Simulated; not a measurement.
# Ho2B4, a composed functional: a self-consistent calculation at fixed positions

Program: an electronic-structure code (development build), plane waves with its own PAW datasets. The cell is a known structure type with other elements put in, then strained and with its atoms displaced. It was generated, and needn't be a real material.

## Input

Lengths are in Å, energies in eV and positions fractional. Keys for the starting density, mixing and convergence are left out.

```yaml
crystal:
  lattice:
    - [-0.012884, 3.472878, 3.465879]
    - [3.458795, 0.003267, 3.449729]
    - [3.440739, 3.438672, 0.021323]
  atoms:
    - { symbol: Ho, position: [0.001896, 0.983611, 0.994755] }
    - { symbol: Ho, position: [0.246915, 0.244286, 0.254761] }
    - { symbol: B, position: [0.616661, 0.636224, 0.620059] }
    - { symbol: B, position: [0.137436, 0.621253, 0.621122] }
    - { symbol: B, position: [0.626187, 0.622462, 0.119893] }
    - { symbol: B, position: [0.626682, 0.123356, 0.608961] }
kpoints:
  mp_grid: { grid: [5, 5, 5], shift: [0.0, 0.0, 0.5] }
magnetization:
  spin_polarized: false
scf:
  occupations: { method: fermi_dirac }
  lower_state_search: "off"
hamiltonian:
  pseudopotentials: { kind: paw }
  xc: { exchange: { b88: 0.53, rpbe: 0.47 }, correlation: pbe }
basis:
  ecutwfc: 420
```

## Result

- Free energy: -23301.8369 eV per cell, -3883.6395 eV per atom (its zero depends on the PAW datasets)
- Energy extrapolated to zero smearing: -23301.2938 eV per cell
- Valence electrons: 54
- k-points at the start of the run: 63
- Spin: not polarised

Electrons near each atom are the smooth valence density's integral over a sphere (radii in Å: Ho 1.40, B 1.15). The spheres may overlap, only waves up to 11 Å⁻¹ are summed, and the values aren't ionic charges.

| Atom | Electrons |
|---|---|
| Ho 1 | 19.15 |
| Ho 2 | 19.15 |
| B 3 | 2.36 |
| B 4 | 2.36 |
| B 5 | 2.34 |
| B 6 | 2.35 |

Long-wave Fourier components of the smooth valence density, as the integral over the cell of the density times exp(-iG·r), in electrons:

| h k l | d, Å | Re | Im |
|---|---|---|---|
| 1 0 0 | 4.011 | 13.5 | -13.7 |
| 1 1 1 | 3.991 | 12.9 | 15.2 |
| 0 1 0 | 3.986 | 13.9 | -11.6 |
| 0 0 1 | 3.958 | 12.6 | -12.9 |
| 0 1 1 | 3.456 | -0.40 | 1.92 |
| 1 0 1 | 3.454 | 0.34 | 0.48 |
| 1 1 0 | 3.447 | 0.03 | 0.54 |
| 1 -1 0 | 2.454 | 23.0 | -1.33 |
| 2 1 1 | 2.453 | 23.0 | 1.95 |
| 1 2 1 | 2.442 | 22.6 | 3.30 |
| 1 0 -1 | 2.439 | 22.9 | 0.10 |
| 1 1 2 | 2.432 | 22.7 | 1.80 |
| 0 1 -1 | 2.427 | 22.8 | 1.58 |
| 2 0 1 | 2.094 | 10.5 | 10.7 |

This state isn't known to be the ground state. Spin polarisation was switched off, and a magnetic state may lie much lower.
